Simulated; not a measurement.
# Tl2Se4Al2, r2SCAN: a self-consistent calculation at fixed positions

Program: an electronic-structure code (development build), plane waves with its own PAW datasets. The cell is disordered. It was generated, and needn't be a real material.

## Input

Lengths are in Å, energies in eV and positions fractional. Keys for the starting density, mixing and convergence are left out.

```yaml
crystal:
  lattice:
    - [6.45712, -0.267547, 0.067176]
    - [0.565011, 5.591553, 1.301891]
    - [-0.658902, -0.76401, 6.158805]
  atoms:
    - { symbol: Tl, position: [0.920856, 0.171164, 0.673438] }
    - { symbol: Tl, position: [0.307971, 0.070084, 0.0718] }
    - { symbol: Se, position: [0.670843, 0.415045, 0.017283] }
    - { symbol: Se, position: [0.412641, 0.383452, 0.456246] }
    - { symbol: Se, position: [0.752976, 0.688062, 0.593288] }
    - { symbol: Se, position: [0.829714, 0.917394, 0.158636] }
    - { symbol: Al, position: [0.313103, 0.872082, 0.566601] }
    - { symbol: Al, position: [0.115816, 0.597635, 0.944186] }
kpoints:
  mp_grid: { grid: [3, 3, 3], shift: [0.0, 0.5, 0.5] }
magnetization:
  spin_polarized: false
scf:
  occupations: { method: cold, width: 0.0569 }
  lower_state_search: "off"
hamiltonian:
  pseudopotentials: { kind: paw }
  xc: r2scan
basis:
  ecutwfc: 500
```

## Result

- Free energy: -45908.5125 eV per cell, -5738.5641 eV per atom (its zero depends on the PAW datasets)
- Energy extrapolated to zero smearing: -45908.5128 eV per cell
- Valence electrons: 96
- k-points at the start of the run: 14
- Spin: not polarised

Electrons near each atom are the smooth valence density's integral over a sphere (radii in Å: Tl 1.40, Se 1.40, Al 1.40). The spheres may overlap, only waves up to 11 Å⁻¹ are summed, and the values aren't ionic charges.

| Atom | Electrons |
|---|---|
| Tl 1 | 11.20 |
| Tl 2 | 11.19 |
| Se 3 | 14.69 |
| Se 4 | 14.75 |
| Se 5 | 14.75 |
| Se 6 | 14.73 |
| Al 7 | 1.57 |
| Al 8 | 1.58 |

Long-wave Fourier components of the smooth valence density, as the integral over the cell of the density times exp(-iG·r), in electrons:

| h k l | d, Å | Re | Im |
|---|---|---|---|
| 1 0 0 | 6.421 | -5.60 | 24.2 |
| 0 0 1 | 6.184 | 1.06 | -3.28 |
| 0 1 0 | 5.730 | -1.47 | -8.14 |
| 1 0 -1 | 4.686 | 7.66 | -3.98 |
| 1 1 0 | 4.430 | 3.88 | 2.74 |
| 0 1 1 | 4.429 | 13.0 | -12.8 |
| 1 0 1 | 4.254 | -2.85 | 11.1 |
| 1 -1 0 | 4.136 | 33.5 | -13.8 |
| 0 1 -1 | 4.009 | 11.5 | 3.44 |
| 1 -1 -1 | 3.673 | -10.4 | -6.74 |
| 1 1 1 | 3.620 | 23.8 | -8.19 |
| 1 1 -1 | 3.583 | -9.11 | -9.40 |
| 1 -1 1 | 3.243 | -18.2 | -18.2 |
| 2 0 0 | 3.211 | -20.2 | 21.5 |

This state isn't known to be the ground state.
